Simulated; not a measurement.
# F2Se2Pr2, r2SCAN with spin-orbit coupling: a self-consistent calculation at fixed positions

Program: an electronic-structure code (development build), plane waves with its own PAW datasets. The cell is a known structure type with other elements put in, at an estimated volume. It was generated, and needn't be a real material.

## Input

Lengths are in Å, energies in eV and positions fractional. Keys for the starting density, mixing and convergence are left out.

```yaml
crystal:
  lattice:
    - [4.021894, 0.0, 0.0]
    - [0.0, 4.021894, 0.0]
    - [0.0, 0.0, 7.030779]
  atoms:
    - { symbol: F, position: [0.75, 0.25, 0.0] }
    - { symbol: F, position: [0.25, 0.75, 0.0] }
    - { symbol: Se, position: [0.25, 0.25, 0.6496] }
    - { symbol: Se, position: [0.75, 0.75, 0.3504] }
    - { symbol: Pr, position: [0.25, 0.25, 0.23031], spin: 2, spin_axis: [0.0, 0.0, 1.0] }
    - { symbol: Pr, position: [0.75, 0.75, 0.76969], spin: -2, spin_axis: [0.0, 0.0, 1.0] }
kpoints:
  mp_grid: { grid: [5, 5, 3], shift: [0.5, 0.5, 0.5] }
magnetization:
  noncollinear: true
  spin_orbit: true
scf:
  occupations: { method: fermi_dirac, width: 0.0327 }
hamiltonian:
  pseudopotentials: { kind: paw_fr }
  xc: r2scan
basis:
  ecutwfc: 500
```

## Result

- Free energy: -26449.4740 eV per cell, -4408.2457 eV per atom (its zero depends on the PAW datasets)
- Energy extrapolated to zero smearing: -26449.4740 eV per cell
- Valence electrons: 72
- k-points at the start of the run: 13
- Spin: spinor wavefunctions
- Total spin moment of the cell: about (0.0, 0.0, 0.0) μB

Electrons near each atom are the smooth valence density's integral over a sphere (radii in Å: F 0.96, Se 1.40, Pr 1.40). The spheres may overlap, only waves up to 11 Å⁻¹ are summed, and the values aren't ionic charges. The spin moments are the program's own, under a smooth weight round each atom that overlaps its neighbours', so an atom can show some of a neighbour's spin and they needn't add up to the total.

| Atom | Electrons | Spin moment (x, y, z), μB |
|---|---|---|
| F 1 | 6.74 | 0.00, 0.00, 0.00 |
| F 2 | 6.74 | 0.00, 0.00, 0.00 |
| Se 3 | 15.23 | 0.00, 0.00, 0.02 |
| Se 4 | 15.23 | 0.00, 0.00, -0.02 |
| Pr 5 | 10.31 | 0.00, 0.00, 1.88 |
| Pr 6 | 10.31 | 0.00, 0.00, -1.88 |

Long-wave Fourier components of the smooth valence density, as its integral over the cell times exp(-iG·r), in electrons:

| h k l | d, Å | Re | Im |
|---|---|---|---|
| 0 0 1 | 7.031 | -1.46 | 0.00 |
| 0 0 2 | 3.515 | -8.75 | 0.00 |
| 0 1 1 | 3.491 | 6.03 | 0.00 |
| 0 1 -1 | 3.491 | -6.03 | 0.00 |
| 1 0 1 | 3.491 | 6.03 | 0.00 |
| 1 0 -1 | 3.491 | -6.03 | 0.00 |
| 1 1 0 | 2.844 | -20.9 | 0.00 |
| 1 -1 0 | 2.844 | 20.9 | 0.00 |
| 0 1 2 | 2.647 | -21.3 | 0.00 |
| 0 1 -2 | 2.647 | 21.3 | 0.00 |
| 1 0 2 | 2.647 | -21.3 | 0.00 |
| 1 0 -2 | 2.647 | 21.3 | 0.00 |
| 1 1 1 | 2.636 | 20.9 | 0.00 |
| 1 1 -1 | 2.636 | 20.9 | 0.00 |

This state isn't known to be the ground state. An open f shell has many self-consistent states, and a run often ends in a higher one.
